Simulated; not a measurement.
# CsP3Zn4, PBE: a self-consistent calculation at fixed positions

Program: an electronic-structure code (development build), plane waves with its own PAW datasets. The cell is strained, with displaced atoms. It was generated, and needn't be a real material.

## Input

Lengths are in Å, energies in eV and positions fractional. Keys for the starting density, mixing and convergence are left out.

```yaml
crystal:
  lattice:
    - [4.109277, -0.003606, -0.00227]
    - [-0.003606, 4.12001, -5.5e-05]
    - [-0.005742, -0.000139, 10.432164]
  atoms:
    - { symbol: Cs, position: [0.982485, 0.977773, 0.473539] }
    - { symbol: P, position: [0.481987, 0.462885, 0.268597] }
    - { symbol: P, position: [0.537318, 0.545161, 0.710674] }
    - { symbol: P, position: [0.060812, 0.05633, 0.978079] }
    - { symbol: Zn, position: [0.023003, 0.527013, 0.137588] }
    - { symbol: Zn, position: [0.416892, 0.92668, 0.183589] }
    - { symbol: Zn, position: [0.020452, 0.517819, 0.834347] }
    - { symbol: Zn, position: [0.456859, 0.047312, 0.865381] }
kpoints:
  mp_grid: { grid: [5, 5, 2], shift: [0.5, 0.5, 0.5] }
magnetization:
  spin_polarized: false
scf:
  occupations: { method: fermi_dirac }
  lower_state_search: "off"
hamiltonian:
  pseudopotentials: { kind: paw }
  xc: pbe
basis:
  ecutwfc: 420
```

## Result

- Free energy: -21214.6310 eV per cell, -2651.8289 eV per atom (its zero depends on the PAW datasets)
- Energy extrapolated to zero smearing: -21214.6241 eV per cell
- Valence electrons: 72
- k-points at the start of the run: 25
- Spin: not polarised

Electrons near each atom are the smooth valence density's integral over a sphere (radii in Å: Cs 1.40, P 1.39, Zn 1.40). The spheres may overlap, only waves up to 11 Å⁻¹ are summed, and the values aren't ionic charges.

| Atom | Electrons |
|---|---|
| Cs 1 | 6.70 |
| P 2 | 4.75 |
| P 3 | 4.42 |
| P 4 | 4.88 |
| Zn 5 | 11.33 |
| Zn 6 | 11.53 |
| Zn 7 | 11.36 |
| Zn 8 | 11.57 |

Long-wave Fourier components of the smooth valence density, as its integral over the cell times exp(-iG·r), in electrons:

| h k l | d, Å | Re | Im |
|---|---|---|---|
| 0 0 1 | 10.432 | 20.6 | -1.46 |
| 0 0 2 | 5.216 | -12.7 | 3.45 |
| 0 1 0 | 4.120 | 0.43 | 3.99 |
| 1 0 0 | 4.109 | 3.02 | -10.3 |
| 0 1 -1 | 3.832 | -7.21 | 1.97 |
| 0 1 1 | 3.832 | 2.91 | -2.48 |
| 1 0 -1 | 3.825 | 3.76 | -8.06 |
| 1 0 1 | 3.822 | -2.49 | -5.36 |
| 0 0 3 | 3.477 | -31.5 | 2.99 |
| 0 1 -2 | 3.233 | 1.84 | -8.90 |
| 0 1 2 | 3.233 | 14.7 | 2.20 |
| 1 0 -2 | 3.230 | 10.2 | 4.97 |
| 1 0 2 | 3.226 | 8.58 | 1.72 |
| 1 -1 0 | 2.912 | -23.8 | -5.30 |

This state isn't known to be the ground state.
